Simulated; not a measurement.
# Ba3In2O6, a composed functional: a self-consistent calculation at fixed positions

Program: an electronic-structure code (development build), plane waves with its own PAW datasets. The cell is strained, with displaced atoms. It was generated, and needn't be a real material.

## Input

Lengths are in Å, energies in eV and positions fractional. Keys for the starting density, mixing and convergence are left out.

```yaml
crystal:
  lattice:
    - [0.038026, 4.134698, 0.011172]
    - [4.17858, 0.038026, 0.07112]
    - [1.923963, 2.057405, -10.78405]
  atoms:
    - { symbol: Ba, position: [0.492143, 0.522196, 0.007321] }
    - { symbol: Ba, position: [0.297256, 0.335614, 0.378575] }
    - { symbol: Ba, position: [0.615897, 0.659337, 0.639308] }
    - { symbol: In, position: [0.084657, 0.062755, 0.801083] }
    - { symbol: In, position: [0.892314, 0.956397, 0.200549] }
    - { symbol: O, position: [0.612369, 0.0821, 0.832269] }
    - { symbol: O, position: [0.099374, 0.611192, 0.830487] }
    - { symbol: O, position: [0.410895, 0.845614, 0.174059] }
    - { symbol: O, position: [0.911534, 0.446061, 0.152899] }
    - { symbol: O, position: [0.182119, 0.207837, 0.612593] }
    - { symbol: O, position: [0.802786, 0.820643, 0.3774] }
kpoints:
  mp_grid: { grid: [5, 4, 2], shift: [0.0, 0.5, 0.0] }
magnetization:
  spin_polarized: false
scf:
  occupations: { method: gaussian, width: 0.0666 }
  lower_state_search: "off"
hamiltonian:
  pseudopotentials: { kind: paw }
  xc: { exchange: { rpbe: 0.25, pbe: 0.75 }, correlation: vwn5 }
basis:
  ecutwfc: 420
```

## Result

- Free energy: -32823.9027 eV per cell, -2983.9912 eV per atom (its zero depends on the PAW datasets)
- Energy extrapolated to zero smearing: -32823.9027 eV per cell
- Valence electrons: 92
- k-points at the start of the run: 20
- Spin: not polarised

Electrons near each atom are the smooth valence density's integral over a sphere (radii in Å: Ba 1.40, In 1.40, O 0.95). The spheres may overlap, only waves up to 11 Å⁻¹ are summed, and the values aren't ionic charges.

| Atom | Electrons |
|---|---|
| Ba 1 | 7.50 |
| Ba 2 | 7.41 |
| Ba 3 | 7.41 |
| In 4 | 12.19 |
| In 5 | 11.95 |
| O 6 | 5.76 |
| O 7 | 5.79 |
| O 8 | 5.72 |
| O 9 | 5.73 |
| O 10 | 5.69 |
| O 11 | 5.72 |

Long-wave Fourier components of the smooth valence density, as its integral over the cell times exp(-iG·r), in electrons:

| h k l | d, Å | Re | Im |
|---|---|---|---|
| 0 0 1 | 10.820 | 7.54 | 0.17 |
| 0 0 2 | 5.410 | -21.3 | -0.55 |
| 0 1 0 | 4.127 | 8.60 | 2.72 |
| 0 1 1 | 4.075 | 7.49 | 3.37 |
| 1 0 0 | 4.064 | 8.37 | -0.21 |
| 1 0 1 | 4.057 | 10.5 | 1.74 |
| 0 1 -1 | 3.669 | -7.87 | 1.73 |
| 0 0 3 | 3.607 | -16.4 | -2.03 |
| 1 0 -1 | 3.595 | -9.17 | 1.94 |
| 1 0 2 | 3.579 | -10.6 | 0.28 |
| 0 1 2 | 3.562 | -14.5 | 1.55 |
| 0 1 -2 | 3.058 | -16.3 | -5.74 |
| 1 0 -2 | 2.997 | -14.0 | -3.08 |
| 1 0 3 | 2.982 | -15.4 | -1.89 |

This state isn't known to be the ground state.
